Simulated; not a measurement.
# K2ScF6Na, PBE: a self-consistent calculation at fixed positions

Program: an electronic-structure code (development build), plane waves with its own PAW datasets. The cell matches entry 4344485 of the Crystallography Open Database, at 1.012 times its volume per atom.

## Input

Lengths are in Å, energies in eV and positions fractional. Keys for the starting density, mixing and convergence are left out.

```yaml
crystal:
  lattice:
    - [0.0, 4.252196, 4.252196]
    - [4.252196, 0.0, 4.252196]
    - [4.252196, 4.252196, 0.0]
  atoms:
    - { symbol: K, position: [0.25, 0.25, 0.25] }
    - { symbol: K, position: [0.75, 0.75, 0.75] }
    - { symbol: Sc, position: [0.0, 0.0, 0.0] }
    - { symbol: F, position: [0.7658, 0.2342, 0.2342] }
    - { symbol: F, position: [0.2342, 0.7658, 0.2342] }
    - { symbol: F, position: [0.2342, 0.7658, 0.7658] }
    - { symbol: F, position: [0.7658, 0.2342, 0.7658] }
    - { symbol: F, position: [0.2342, 0.2342, 0.7658] }
    - { symbol: F, position: [0.7658, 0.7658, 0.2342] }
    - { symbol: Na, position: [0.5, 0.5, 0.5] }
kpoints:
  mp_grid: { grid: [4, 4, 4], shift: [0.0, 0.0, 0.0] }
magnetization:
  spin_polarized: false
scf:
  occupations: { method: fermi_dirac }
  lower_state_search: "off"
hamiltonian:
  pseudopotentials: { kind: paw }
  xc: pbe
basis:
  ecutwfc: 420
```

## Result

- Free energy: -11564.3717 eV per cell, -1156.4372 eV per atom (its zero depends on the PAW datasets)
- Energy extrapolated to zero smearing: -11564.3717 eV per cell
- Valence electrons: 80
- k-points at the start of the run: 8
- Spin: not polarised

Electrons near each atom are the smooth valence density's integral over a sphere (radii in Å: K 1.40, Sc 1.40, F 0.96, Na 1.40). The spheres may overlap, only waves up to 11 Å⁻¹ are summed, and the values aren't ionic charges.

| Atom | Electrons |
|---|---|
| K 1 | 7.80 |
| K 2 | 7.80 |
| Sc 3 | 10.42 |
| F 4 | 6.73 |
| F 5 | 6.73 |
| F 6 | 6.73 |
| F 7 | 6.73 |
| F 8 | 6.73 |
| F 9 | 6.73 |
| Na 10 | 8.49 |

Long-wave Fourier components of the smooth valence density, as its integral over the cell times exp(-iG·r), in electrons:

| h k l | d, Å | Re | Im |
|---|---|---|---|
| 0 0 1 | 4.910 | 4.52 | 0.00 |
| 0 1 0 | 4.910 | 4.52 | 0.00 |
| 1 0 0 | 4.910 | 4.52 | 0.00 |
| 1 1 1 | 4.910 | 4.52 | 0.00 |
| 0 1 1 | 4.252 | 15.4 | 0.00 |
| 1 0 1 | 4.252 | 15.4 | 0.00 |
| 1 1 0 | 4.252 | 15.4 | 0.00 |
| 0 1 -1 | 3.007 | 12.4 | 0.00 |
| 1 0 -1 | 3.007 | 12.4 | 0.00 |
| 1 1 2 | 3.007 | 12.4 | 0.00 |
| 1 2 1 | 3.007 | 12.4 | 0.00 |
| 1 -1 0 | 3.007 | 12.4 | 0.00 |
| 2 1 1 | 3.007 | 12.4 | 0.00 |
| 0 1 2 | 2.564 | -1.71 | 0.00 |

This state isn't known to be the ground state.
